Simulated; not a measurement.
# Lu2Sr2Cu2S6, r2SCAN: a self-consistent calculation at fixed positions

Program: an electronic-structure code (development build), plane waves with its own PAW datasets. The cell matches entry 2021612 of the Crystallography Open Database, at 1.012 times its volume per atom.

## Input

Lengths are in Å, energies in eV and positions fractional. Keys for the starting density, mixing and convergence are left out.

```yaml
crystal:
  lattice:
    - [3.926361, 0.0, 0.0]
    - [1.96318, -6.500565, 0.0]
    - [0.0, 0.0, -10.059854]
  atoms:
    - { symbol: Lu, position: [0.0, 0.0, 0.0] }
    - { symbol: Lu, position: [0.0, 0.0, 0.5] }
    - { symbol: Sr, position: [0.74784, 0.50432, 0.75] }
    - { symbol: Sr, position: [0.25216, 0.49568, 0.25] }
    - { symbol: Cu, position: [0.47066, 0.05868, 0.75] }
    - { symbol: Cu, position: [0.52934, 0.94132, 0.25] }
    - { symbol: S, position: [0.36458, 0.27084, 0.9363] }
    - { symbol: S, position: [0.63542, 0.72916, 0.4363] }
    - { symbol: S, position: [0.63542, 0.72916, 0.0637] }
    - { symbol: S, position: [0.36458, 0.27084, 0.5637] }
    - { symbol: S, position: [0.0758, 0.8484, 0.75] }
    - { symbol: S, position: [0.9242, 0.1516, 0.25] }
kpoints:
  mp_grid: { grid: [5, 3, 2], shift: [0.5, 0.0, 0.0] }
magnetization:
  spin_polarized: false
scf:
  occupations: { method: fermi_dirac }
  lower_state_search: "off"
hamiltonian:
  pseudopotentials: { kind: paw }
  xc: r2scan
basis:
  ecutwfc: 500
```

## Result

- Free energy: -55318.0798 eV per cell, -4609.8400 eV per atom (its zero depends on the PAW datasets)
- Energy extrapolated to zero smearing: -55318.0798 eV per cell
- Valence electrons: 144
- k-points at the start of the run: 16
- Spin: not polarised

Electrons near each atom are the smooth valence density's integral over a sphere (radii in Å: Lu 1.40, Sr 1.40, Cu 1.40, S 1.32). The spheres may overlap, only waves up to 11 Å⁻¹ are summed, and the values aren't ionic charges.

| Atom | Electrons |
|---|---|
| Lu 1 | 22.86 |
| Lu 2 | 22.86 |
| Sr 3 | 7.97 |
| Sr 4 | 7.97 |
| Cu 5 | 18.74 |
| Cu 6 | 18.74 |
| S 7 | 5.44 |
| S 8 | 5.44 |
| S 9 | 5.44 |
| S 10 | 5.44 |
| S 11 | 5.53 |
| S 12 | 5.53 |

Long-wave Fourier components of the smooth valence density, as its integral over the cell times exp(-iG·r), in electrons:

| h k l | d, Å | Re | Im |
|---|---|---|---|
| 0 1 0 | 6.501 | 65.4 | 0.00 |
| 0 1 1 | 5.460 | 11.7 | 0.00 |
| 0 1 -1 | 5.460 | -11.7 | 0.00 |
| 0 0 2 | 5.030 | -2.21 | 0.00 |
| 0 1 2 | 3.978 | 15.4 | 0.00 |
| 0 1 -2 | 3.978 | 15.4 | 0.00 |
| 1 0 0 | 3.759 | 3.75 | 0.00 |
| 1 1 0 | 3.759 | 3.76 | 0.00 |
| 1 0 1 | 3.521 | 1.95 | 0.00 |
| 1 0 -1 | 3.521 | -1.95 | 0.00 |
| 1 1 1 | 3.521 | -1.95 | 0.00 |
| 1 1 -1 | 3.521 | 1.95 | 0.00 |
| 0 2 0 | 3.250 | 54.4 | 0.00 |
| 0 2 1 | 3.093 | 13.9 | 0.00 |

This state isn't known to be the ground state.
